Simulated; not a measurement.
# HoCo3B2, PBE +U: a self-consistent calculation at fixed positions

Program: an electronic-structure code (development build), plane waves with its own PAW datasets. The cell matches entry 1510619 of the Crystallography Open Database, at 0.984 times its volume per atom.

## Input

Lengths are in Å, energies in eV and positions fractional. Keys for the starting density, mixing and convergence are left out.

```yaml
crystal:
  lattice:
    - [4.99022795, 0.0, 0.0]
    - [-2.49511398, 4.32166868, 0.0]
    - [0.0, 0.0, 3.00626925]
  atoms:
    - { symbol: Ho, position: [0.0, 0.0, 0.0] }
    - { symbol: Co, position: [0.5, 0.0, 0.5] }
    - { symbol: Co, position: [0.5, 0.5, 0.5] }
    - { symbol: Co, position: [0.0, 0.5, 0.5] }
    - { symbol: B, position: [0.3333, 0.6667, 0.0] }
    - { symbol: B, position: [0.6666, 0.3333, 0.0] }
kpoints:
  mp_grid: { grid: [4, 4, 6], shift: [0.0, 0.0, 0.0] }
magnetization:
  spin_polarized: true
scf:
  occupations: { method: fermi_dirac }
hamiltonian:
  pseudopotentials: { kind: paw }
  xc: pbe
  hubbard:
    projectors: all-electron-ortho-atomic
    sites:
      - { species: Co, l: d, u_eff: 1.19 }
      - { species: Ho, l: f, u_eff: 3.49 }
basis:
  ecutwfc: 420
```

## Result

- Free energy: -27009.1471 eV per cell, -4501.5245 eV per atom (its zero depends on the PAW datasets)
- Energy extrapolated to zero smearing: -27009.0951 eV per cell
- Valence electrons: 78
- k-points at the start of the run: 52 (the crystal's symmetry wasn't imposed)
- Spin: collinear
- Total spin moment of the cell: about 3.9 μB

Electrons near each atom are the smooth valence density's integral over a sphere (radii in Å: Ho 1.40, Co 1.39, B 1.15). The spheres may overlap, only waves up to 11 Å⁻¹ are summed, and the values aren't ionic charges. The spin moments are the program's own, from other spheres that don't overlap.

| Atom | Electrons | Spin moment, μB |
|---|---|---|
| Ho 1 | 18.90 | 4.00 |
| Co 2 | 17.44 | -0.06 |
| Co 3 | 17.43 | -0.06 |
| Co 4 | 17.43 | -0.06 |
| B 5 | 3.04 | 0.00 |
| B 6 | 3.04 | 0.00 |

Long-wave Fourier components of the smooth valence density, as its integral over the cell times exp(-iG·r), in electrons:

| h k l | d, Å | Re | Im |
|---|---|---|---|
| 0 1 0 | 4.322 | -0.18 | 0.00 |
| 1 -1 0 | 4.322 | -0.18 | 0.00 |
| 1 0 0 | 4.322 | -0.18 | 0.00 |
| 0 0 1 | 3.006 | -21.7 | 0.00 |
| 1 -2 0 | 2.495 | 2.06 | 0.00 |
| 1 1 0 | 2.495 | 2.07 | 0.00 |
| 2 -1 0 | 2.495 | 2.06 | 0.00 |
| 0 1 1 | 2.468 | 21.8 | 0.00 |
| 0 1 -1 | 2.468 | 21.8 | 0.00 |
| 1 -1 1 | 2.468 | 21.8 | 0.00 |
| 1 -1 -1 | 2.468 | 21.8 | 0.00 |
| 1 0 1 | 2.468 | 21.8 | 0.00 |
| 1 0 -1 | 2.468 | 21.8 | 0.00 |
| 0 2 0 | 2.161 | 39.9 | 0.00 |

This state isn't known to be the ground state. An open f shell has many self-consistent states, and a run often ends in a higher one.
